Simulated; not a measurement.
# Nb4I4, a composed functional: a self-consistent calculation at fixed positions

Program: an electronic-structure code (development build), plane waves with its own PAW datasets. The cell is a known structure type with other elements put in, at an estimated volume. It was generated, and needn't be a real material.

## Input

Lengths are in Å, energies in eV and positions fractional. Keys for the starting density, mixing and convergence are left out.

```yaml
crystal:
  lattice:
    - [4.328123, 0.0, 0.0]
    - [0.0, 4.328123, 0.0]
    - [0.0, 0.0, 13.660948]
  atoms:
    - { symbol: Nb, position: [0.0, 0.0, 0.0] }
    - { symbol: Nb, position: [0.5, 0.0, 0.5] }
    - { symbol: Nb, position: [0.5, 0.5, 0.0] }
    - { symbol: Nb, position: [0.0, 0.5, 0.5] }
    - { symbol: I, position: [0.25, 0.25, 0.153] }
    - { symbol: I, position: [0.25, 0.25, 0.653] }
    - { symbol: I, position: [0.75, 0.75, 0.347] }
    - { symbol: I, position: [0.75, 0.75, 0.847] }
kpoints:
  mp_grid: { grid: [3, 3, 1], shift: [0, 0, 0] }
magnetization:
  spin_polarized: false
scf:
  occupations: { method: fermi_dirac, width: 0.0423 }
hamiltonian:
  pseudopotentials: { kind: paw }
  xc: { exchange: pbe, correlation: pbe, exx: { coeff: 0.166 } }
basis:
  ecutwfc: 420
```

## Result

The hybrid ran on the mesh above. Its free energy and density were then corrected to a 4×4×2 mesh, by adding the change that a PBE run showed between the two meshes.

- Free energy: -48267.7029 eV per cell, -6033.4629 eV per atom (its zero depends on the PAW datasets)
- Valence electrons: 120
- k-points at the start of the run: 3
- Spin: not polarised

Electrons near each atom are the smooth valence density's integral over a sphere (radii in Å: Nb 1.40, I 1.40). The spheres may overlap, only waves up to 11 Å⁻¹ are summed, and the values aren't ionic charges.

| Atom | Electrons |
|---|---|
| Nb 1 | 11.30 |
| Nb 2 | 11.30 |
| Nb 3 | 11.30 |
| Nb 4 | 11.30 |
| I 5 | 15.26 |
| I 6 | 15.26 |
| I 7 | 15.26 |
| I 8 | 15.26 |

Long-wave Fourier components of the smooth valence density, as its integral over the cell times exp(-iG·r), in electrons:

| h k l | d, Å | Re | Im |
|---|---|---|---|
| 0 0 2 | 6.830 | 24.2 | 0.00 |
| 0 1 2 | 3.656 | -44.0 | 0.00 |
| 0 1 -2 | 3.656 | 44.0 | 0.00 |
| 1 0 2 | 3.656 | -44.0 | 0.00 |
| 1 0 -2 | 3.656 | 44.0 | 0.00 |
| 0 0 4 | 3.415 | -3.19 | 0.00 |
| 1 1 0 | 3.060 | -41.2 | 0.00 |
| 1 -1 0 | 3.060 | 41.2 | 0.00 |
| 1 1 1 | 2.986 | 26.6 | 0.00 |
| 1 1 -1 | 2.986 | 26.6 | 0.00 |
| 1 -1 1 | 2.986 | 26.6 | 0.00 |
| 1 -1 -1 | 2.986 | 26.6 | 0.00 |
| 1 1 2 | 2.793 | 12.9 | 0.00 |
| 1 1 -2 | 2.793 | 12.9 | 0.00 |

This state isn't known to be the ground state.
